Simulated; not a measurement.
# Ca4Si6, r2SCAN: a self-consistent calculation at fixed positions

Program: an electronic-structure code (development build), plane waves with its own PAW datasets. The cell is a known structure type with other elements put in, at an estimated volume. It was generated, and needn't be a real material.

## Input

Lengths are in Å, energies in eV and positions fractional. Keys for the starting density, mixing and convergence are left out.

```yaml
crystal:
  lattice:
    - [-4.945844, 0.0, 2.878791]
    - [4.945844, 0.0, 2.878791]
    - [0.0, 7.203525, 2.878791]
  atoms:
    - { symbol: Ca, position: [0.767, 0.125, 0.108] }
    - { symbol: Ca, position: [0.233, 0.875, 0.892] }
    - { symbol: Ca, position: [0.875, 0.017, 0.608] }
    - { symbol: Ca, position: [0.625, 0.483, 0.392] }
    - { symbol: Si, position: [0.52, 0.52, 0.0] }
    - { symbol: Si, position: [0.27, 0.77, 0.5] }
    - { symbol: Si, position: [0.193, 0.567, 0.24] }
    - { symbol: Si, position: [0.807, 0.433, 0.76] }
    - { symbol: Si, position: [0.317, 0.443, 0.74] }
    - { symbol: Si, position: [0.183, 0.057, 0.26] }
kpoints:
  mp_grid: { grid: [4, 4, 3], shift: [0.5, 0.5, 0.5] }
magnetization:
  spin_polarized: false
scf:
  occupations: { method: fermi_dirac }
  lower_state_search: "off"
hamiltonian:
  pseudopotentials: { kind: paw }
  xc: r2scan
basis:
  ecutwfc: 500
```

## Result

- Free energy: -11124.2976 eV per cell, -1112.4298 eV per atom (its zero depends on the PAW datasets)
- Energy extrapolated to zero smearing: -11124.2424 eV per cell
- Valence electrons: 64
- k-points at the start of the run: 16
- Spin: not polarised

Electrons near each atom are the smooth valence density's integral over a sphere (radii in Å: Ca 1.40, Si 1.40). The spheres may overlap, only waves up to 11 Å⁻¹ are summed, and the values aren't ionic charges.

| Atom | Electrons |
|---|---|
| Ca 1 | 8.53 |
| Ca 2 | 8.53 |
| Ca 3 | 8.53 |
| Ca 4 | 8.53 |
| Si 5 | 3.33 |
| Si 6 | 3.33 |
| Si 7 | 3.36 |
| Si 8 | 3.36 |
| Si 9 | 3.36 |
| Si 10 | 3.36 |

Long-wave Fourier components of the smooth valence density, as its integral over the cell times exp(-iG·r), in electrons:

| h k l | d, Å | Re | Im |
|---|---|---|---|
| 0 1 0 | 4.703 | 4.15 | -0.67 |
| 0 1 1 | 4.703 | 0.67 | 4.15 |
| 1 0 0 | 4.703 | 0.67 | 4.15 |
| 1 0 1 | 4.703 | 4.15 | -0.67 |
| 1 -1 1 | 4.077 | -9.97 | 0.00 |
| 1 -1 -1 | 4.077 | -9.97 | 0.00 |
| 0 0 2 | 3.602 | 2.03 | 0.00 |
| 0 1 -1 | 3.455 | 9.23 | -5.05 |
| 1 0 -1 | 3.455 | -5.05 | -9.23 |
| 0 1 2 | 3.455 | -5.05 | -9.23 |
| 1 0 2 | 3.455 | 9.23 | -5.05 |
| 1 -1 2 | 2.912 | 16.9 | 0.00 |
| 1 -1 -2 | 2.912 | -16.9 | 0.00 |
| 1 -2 0 | 2.806 | -9.74 | 8.87 |

This state isn't known to be the ground state.
